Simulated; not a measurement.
# Pb4O2F2Br2, r2SCAN: a self-consistent calculation at fixed positions

Program: an electronic-structure code (development build), plane waves with its own PAW datasets. The cell is a known structure type with other elements put in, at an estimated volume, with no exact symmetry. It was generated, and needn't be a real material.

## Input

Lengths are in Å, energies in eV and positions fractional. Keys for the starting density, mixing and convergence are left out.

```yaml
crystal:
  lattice:
    - [-5.91453759, 0.08491882, -0.0282842]
    - [0.08491882, -5.81865319, -0.01780616]
    - [-0.01145613, 2.92884515, 6.43153613]
  atoms:
    - { symbol: Pb, position: [0.80279, 0.888961, 0.234771] }
    - { symbol: Pb, position: [0.180216, 0.336862, 0.284102] }
    - { symbol: Pb, position: [0.771535, 0.614802, 0.699992] }
    - { symbol: Pb, position: [0.238123, 0.093439, 0.707103] }
    - { symbol: O, position: [0.975073, 0.279045, 0.511888] }
    - { symbol: O, position: [0.006427, 0.769701, 0.492188] }
    - { symbol: F, position: [0.497709, 0.274382, 0.482011] }
    - { symbol: F, position: [0.476537, 0.741855, 0.540363] }
    - { symbol: Br, position: [0.767538, 0.244653, 0.97239] }
    - { symbol: Br, position: [0.222867, 0.710424, 0.032948] }
kpoints:
  mp_grid: { grid: [3, 4, 3], shift: [0.5, 0.0, 0.0] }
magnetization:
  spin_polarized: false
scf:
  occupations: { method: fermi_dirac }
  lower_state_search: "off"
hamiltonian:
  pseudopotentials: { kind: paw }
  xc: r2scan
total_charge: -2
basis:
  ecutwfc: 500
```

## Result

- Free energy: -56011.7354 eV per cell, -5601.1735 eV per atom (its zero depends on the PAW datasets)
- Energy extrapolated to zero smearing: -56011.6599 eV per cell
- Valence electrons: 98
- k-points at the start of the run: 19
- Spin: not polarised

Electrons near each atom are the smooth valence density's integral over a sphere (radii in Å: Pb 1.40, O 0.95, F 0.96, Br 1.40). The spheres may overlap, only waves up to 11 Å⁻¹ are summed, and the values aren't ionic charges.

| Atom | Electrons |
|---|---|
| Pb 1 | 11.98 |
| Pb 2 | 12.04 |
| Pb 3 | 11.99 |
| Pb 4 | 11.95 |
| O 5 | 5.69 |
| O 6 | 5.62 |
| F 7 | 6.71 |
| F 8 | 6.72 |
| Br 9 | 6.18 |
| Br 10 | 6.19 |

Long-wave Fourier components of the smooth valence density, as its integral over the cell times exp(-iG·r), in electrons:

| h k l | d, Å | Re | Im |
|---|---|---|---|
| 0 0 1 | 6.422 | -21.3 | 0.14 |
| 1 0 0 | 5.912 | 10.6 | 0.05 |
| 0 1 -1 | 5.311 | 5.53 | 3.50 |
| 0 1 0 | 5.286 | 0.86 | -1.16 |
| 1 0 -1 | 4.371 | 2.66 | 9.02 |
| 1 0 1 | 4.329 | 0.97 | -3.30 |
| 1 -1 0 | 4.002 | 15.2 | -1.74 |
| 1 -1 1 | 3.996 | 13.5 | 1.58 |
| 1 1 -1 | 3.908 | -16.3 | 4.50 |
| 1 1 0 | 3.883 | -13.4 | -3.07 |
| 0 1 -2 | 3.459 | -15.8 | 2.56 |
| 0 1 1 | 3.438 | -0.26 | 0.13 |
| 0 0 2 | 3.211 | -2.45 | -8.90 |
| 1 -1 -1 | 3.005 | -26.6 | 5.79 |

This state isn't known to be the ground state.
